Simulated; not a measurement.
# Pd3Sb, PBE with spin-orbit coupling: a self-consistent calculation at fixed positions

Program: an electronic-structure code (development build), plane waves with its own PAW datasets. The cell is a known structure type with other elements put in, at an estimated volume. It was generated, and needn't be a real material.

## Input

Lengths are in Å, energies in eV and positions fractional. Keys for the starting density, mixing and convergence are left out.

```yaml
crystal:
  lattice:
    - [4.11259702, 0.0, 0.0]
    - [0.0, 4.11259702, 0.0]
    - [0.0, 0.0, 4.11259702]
  atoms:
    - { symbol: Pd, position: [0.0, 0.5, 0.5], spin: 1, spin_axis: [0.0, 0.0, 1.0] }
    - { symbol: Pd, position: [0.5, 0.0, 0.5], spin: 1, spin_axis: [0.0, 0.0, 1.0] }
    - { symbol: Pd, position: [0.5, 0.5, 0.0], spin: 1, spin_axis: [0.0, 0.0, 1.0] }
    - { symbol: Sb, position: [0.0, 0.0, 0.0] }
kpoints:
  mp_grid: { grid: [5, 5, 5], shift: [0.5, 0.5, 0.5] }
magnetization:
  noncollinear: true
  spin_orbit: true
scf:
  occupations: { method: fermi_dirac, width: 0.0583 }
hamiltonian:
  pseudopotentials: { kind: paw_fr }
  xc: pbe
basis:
  ecutwfc: 420
```

## Result

- Free energy: -27413.0042 eV per cell, -6853.2511 eV per atom (its zero depends on the PAW datasets)
- Energy extrapolated to zero smearing: -27412.9849 eV per cell
- Valence electrons: 69
- k-points at the start of the run: 18
- Spin: spinor wavefunctions, with every site's spin moment under 0.01 μB

Electrons near each atom are the smooth valence density's integral over a sphere (radii in Å: Pd 1.40, Sb 1.40). The spheres may overlap, only waves up to 11 Å⁻¹ are summed, and the values aren't ionic charges.

| Atom | Electrons |
|---|---|
| Pd 1 | 17.25 |
| Pd 2 | 17.25 |
| Pd 3 | 17.25 |
| Sb 4 | 13.04 |

Long-wave Fourier components of the smooth valence density, as its integral over the cell times exp(-iG·r), in electrons:

| h k l | d, Å | Re | Im |
|---|---|---|---|
| 0 0 1 | 4.113 | -3.25 | 0.00 |
| 0 1 0 | 4.113 | -3.25 | 0.00 |
| 1 0 0 | 4.113 | -3.25 | 0.00 |
| 0 1 1 | 2.908 | -2.76 | 0.00 |
| 0 1 -1 | 2.908 | -2.76 | 0.00 |
| 1 0 1 | 2.908 | -2.76 | 0.00 |
| 1 0 -1 | 2.908 | -2.76 | 0.00 |
| 1 1 0 | 2.908 | -2.76 | 0.00 |
| 1 -1 0 | 2.908 | -2.76 | 0.00 |
| 1 1 1 | 2.374 | 34.9 | 0.00 |
| 1 1 -1 | 2.374 | 34.9 | 0.00 |
| 1 -1 1 | 2.374 | 34.9 | 0.00 |
| 1 -1 -1 | 2.374 | 34.9 | 0.00 |
| 0 0 2 | 2.056 | 29.2 | 0.00 |

This state isn't known to be the ground state.
